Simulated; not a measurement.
# AuPbP, r2SCAN: a self-consistent calculation at fixed positions

Program: an electronic-structure code (development build), plane waves with its own PAW datasets. The cell is a known structure type with other elements put in, then strained and with its atoms displaced. It was generated, and needn't be a real material.

## Input

Lengths are in Å, energies in eV and positions fractional. Keys for the starting density, mixing and convergence are left out.

```yaml
crystal:
  lattice:
    - [0.09659, 3.090251, 3.139459]
    - [3.280365, 0.008689, 3.227361]
    - [3.319583, 3.217371, -0.030529]
  atoms:
    - { symbol: Au, position: [0.35042, 0.196033, 0.184532] }
    - { symbol: Pb, position: [0.009749, 0.88745, 0.074675] }
    - { symbol: P, position: [0.514064, 0.488423, 0.521429] }
kpoints:
  mp_grid: { grid: [5, 5, 5], shift: [0.5, 0.5, 0.5] }
magnetization:
  spin_polarized: false
scf:
  occupations: { method: methfessel_paxton, width: 0.165 }
  lower_state_search: "off"
hamiltonian:
  pseudopotentials: { kind: paw }
  xc: r2scan
basis:
  ecutwfc: 500
```

## Result

- Free energy: -25841.6506 eV per cell, -8613.8835 eV per atom (its zero depends on the PAW datasets)
- Energy extrapolated to zero smearing: -25841.6504 eV per cell
- Valence electrons: 38
- k-points at the start of the run: 63
- Spin: not polarised

Electrons near each atom are the smooth valence density's integral over a sphere (radii in Å: Au 1.40, Pb 1.40, P 1.39). The spheres may overlap, only waves up to 11 Å⁻¹ are summed, and the values aren't ionic charges.

| Atom | Electrons |
|---|---|
| Au 1 | 18.16 |
| Pb 2 | 12.26 |
| P 3 | 4.36 |

Long-wave Fourier components of the smooth valence density, as its integral over the cell times exp(-iG·r), in electrons:

| h k l | d, Å | Re | Im |
|---|---|---|---|
| 0 0 1 | 3.770 | 11.1 | -16.5 |
| 1 1 1 | 3.720 | 4.75 | 15.6 |
| 0 1 0 | 3.708 | 8.85 | -7.28 |
| 1 0 0 | 3.573 | -1.58 | -11.1 |
| 0 1 1 | 3.249 | 0.78 | -6.77 |
| 1 1 0 | 3.197 | -3.45 | 8.29 |
| 1 0 1 | 3.146 | -3.25 | -1.71 |
| 1 1 2 | 2.310 | 13.5 | 2.71 |
| 1 2 1 | 2.301 | 11.9 | 7.96 |
| 0 1 -1 | 2.286 | 11.4 | 4.40 |
| 1 0 -1 | 2.257 | 9.70 | -5.30 |
| 1 -1 0 | 2.213 | 8.81 | -10.4 |
| 2 1 1 | 2.201 | 12.6 | -3.59 |
| 1 2 2 | 1.978 | 8.89 | -2.67 |

This state isn't known to be the ground state.
